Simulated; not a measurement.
# Y4O6Cl2Ti2, a composed functional +U: a self-consistent calculation at fixed positions

Program: an electronic-structure code (development build), plane waves with its own PAW datasets. The cell is a known structure type with other elements put in, then strained and with its atoms displaced. It was generated, and needn't be a real material.

## Input

Lengths are in Å, energies in eV and positions fractional. Keys for the starting density, mixing and convergence are left out.

```yaml
crystal:
  lattice:
    - [3.699939, -0.063224, 0.016688]
    - [-0.063224, 3.693581, -0.05786]
    - [0.064017, -0.221956, 14.37758]
  atoms:
    - { symbol: "Y", position: [0.260169, 0.256308, 0.339262] }
    - { symbol: "Y", position: [0.74332, 0.740899, 0.653864] }
    - { symbol: O, position: [0.748022, 0.244487, 0.228782] }
    - { symbol: O, position: [0.260173, 0.753435, 0.235442] }
    - { symbol: O, position: [0.253676, 0.750031, 0.768889] }
    - { symbol: O, position: [0.75339, 0.230005, 0.764712] }
    - { symbol: Cl, position: [0.738829, 0.734239, 0.424776] }
    - { symbol: Cl, position: [0.240399, 0.238567, 0.577553] }
    - { symbol: O, position: [0.743298, 0.745766, 0.072072] }
    - { symbol: O, position: [0.238674, 0.255412, 0.925548] }
    - { symbol: "Y", position: [0.255505, 0.259491, 0.088489] }
    - { symbol: "Y", position: [0.75277, 0.743485, 0.910686] }
    - { symbol: Ti, position: [0.761768, 0.753052, 0.210348] }
    - { symbol: Ti, position: [0.247338, 0.257724, 0.788493] }
kpoints:
  mp_grid: { grid: [5, 5, 2], shift: [0.0, 0.0, 0.0] }
magnetization:
  spin_polarized: false
scf:
  occupations: { method: fermi_dirac }
  lower_state_search: "off"
hamiltonian:
  pseudopotentials: { kind: paw }
  xc: { exchange: b88, correlation: pbe }
  hubbard:
    projectors: all-electron-ortho-atomic
    sites: [{ species: Ti, l: d, u_eff: 1.75 }]
basis:
  ecutwfc: 420
```

## Result

- Free energy: -26052.7760 eV per cell, -1860.9126 eV per atom (its zero depends on the PAW datasets)
- Energy extrapolated to zero smearing: -26052.5898 eV per cell
- Valence electrons: 118
- k-points at the start of the run: 26
- Spin: not polarised

Electrons near each atom are the smooth valence density's integral over a sphere (radii in Å: Y 1.40, O 0.95, Cl 1.28, Ti 1.40). The spheres may overlap, only waves up to 11 Å⁻¹ are summed, and the values aren't ionic charges.

| Atom | Electrons |
|---|---|
| Y 1 | 9.03 |
| Y 2 | 8.99 |
| O 3 | 5.86 |
| O 4 | 5.85 |
| O 5 | 5.85 |
| O 6 | 5.84 |
| Cl 7 | 6.29 |
| Cl 8 | 6.30 |
| O 9 | 5.66 |
| O 10 | 5.67 |
| Y 11 | 8.94 |
| Y 12 | 8.94 |
| Ti 13 | 12.60 |
| Ti 14 | 12.60 |

Eigenvalues of the Hubbard occupation matrices (for one spin):

- Ti 13 3d: 0.22 0.26 0.26 0.27 0.34
- Ti 14 3d: 0.23 0.24 0.26 0.28 0.33

Long-wave Fourier components of the smooth valence density, as its integral over the cell times exp(-iG·r), in electrons:

| h k l | d, Å | Re | Im |
|---|---|---|---|
| 0 0 1 | 14.372 | 13.2 | -0.01 |
| 0 0 2 | 7.186 | -26.5 | -0.57 |
| 0 0 3 | 4.791 | -5.28 | 0.85 |
| 1 0 0 | 3.698 | -0.34 | 0.04 |
| 0 1 0 | 3.691 | -1.08 | 0.07 |
| 0 1 -1 | 3.602 | -7.53 | -0.35 |
| 0 0 4 | 3.593 | 5.08 | -0.49 |
| 1 0 1 | 3.589 | 7.76 | 0.61 |
| 1 0 -1 | 3.575 | -6.57 | -0.84 |
| 0 1 1 | 3.548 | 6.85 | -0.13 |
| 0 1 -2 | 3.325 | -9.04 | 1.19 |
| 1 0 2 | 3.299 | 9.29 | 0.72 |
| 1 0 -2 | 3.277 | -9.30 | 0.70 |
| 0 1 2 | 3.243 | 7.14 | 0.00 |

This state isn't known to be the ground state.
